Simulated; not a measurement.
# Li2SnCu, a composed functional: a self-consistent calculation at fixed positions

Program: an electronic-structure code (development build), plane waves with its own PAW datasets. The cell is strained, with displaced atoms. It was generated, and needn't be a real material.

## Input

Lengths are in Å, energies in eV and positions fractional. Keys for the starting density, mixing and convergence are left out.

```yaml
crystal:
  lattice:
    - [0.018042, 3.017949, 3.141567]
    - [3.198495, -0.026434, 3.186043]
    - [3.160411, 3.02434, 0.011651]
  atoms:
    - { symbol: Li, position: [0.495387, 0.482525, 0.517451] }
    - { symbol: Sn, position: [0.992429, 0.003596, 0.005438] }
    - { symbol: Cu, position: [0.760169, 0.746134, 0.743282], spin: 1.0 }
    - { symbol: Li, position: [0.249774, 0.229034, 0.263214] }
kpoints:
  mp_grid: { grid: [3, 3, 3], shift: [0, 0, 0] }
magnetization:
  spin_polarized: true
scf:
  occupations: { method: fermi_dirac, width: 0.0863 }
hamiltonian:
  pseudopotentials: { kind: paw }
  xc:
    exchange: pbe
    correlation: pbe
    exx: { coeff: 0.142, omega: 0.257 }
basis:
  ecutwfc: 420
```

## Result

The hybrid ran on the mesh above. Its free energy and density were then corrected to a 5×5×5 mesh, by adding the change that a PBE run showed between the two meshes.

- Free energy: -13061.9285 eV per cell, -3265.4821 eV per atom (its zero depends on the PAW datasets)
- Valence electrons: 39
- k-points at the start of the run: 14
- Spin: collinear, with every site's spin moment under 0.01 μB

Electrons near each atom are the smooth valence density's integral over a sphere (radii in Å: Li 1.40, Sn 1.40, Cu 1.40). The spheres may overlap, only waves up to 11 Å⁻¹ are summed, and the values aren't ionic charges.

| Atom | Electrons |
|---|---|
| Li 1 | 2.80 |
| Sn 2 | 12.38 |
| Cu 3 | 18.57 |
| Li 4 | 2.97 |

Long-wave Fourier components of the smooth valence density, as the integral over the cell of the density times exp(-iG·r), in electrons:

| h k l | d, Å | Re | Im |
|---|---|---|---|
| 0 1 0 | 3.643 | 7.32 | 13.3 |
| 1 1 1 | 3.601 | 7.28 | -13.8 |
| 0 0 1 | 3.586 | 6.49 | 13.5 |
| 1 0 0 | 3.576 | 8.31 | 14.0 |
| 0 1 1 | 3.170 | -6.38 | -1.58 |
| 1 1 0 | 3.158 | -6.40 | 0.82 |
| 1 0 1 | 3.034 | -6.43 | 0.43 |
| 1 2 1 | 2.257 | 21.5 | 0.65 |
| 1 0 -1 | 2.218 | 21.2 | -0.47 |
| 0 1 -1 | 2.199 | 21.1 | 0.52 |
| 1 -1 0 | 2.199 | 21.1 | -0.99 |
| 1 1 2 | 2.185 | 21.0 | 0.12 |
| 2 1 1 | 2.176 | 20.9 | -0.35 |
| 0 2 1 | 1.918 | 4.17 | -10.1 |

This state isn't known to be the ground state.
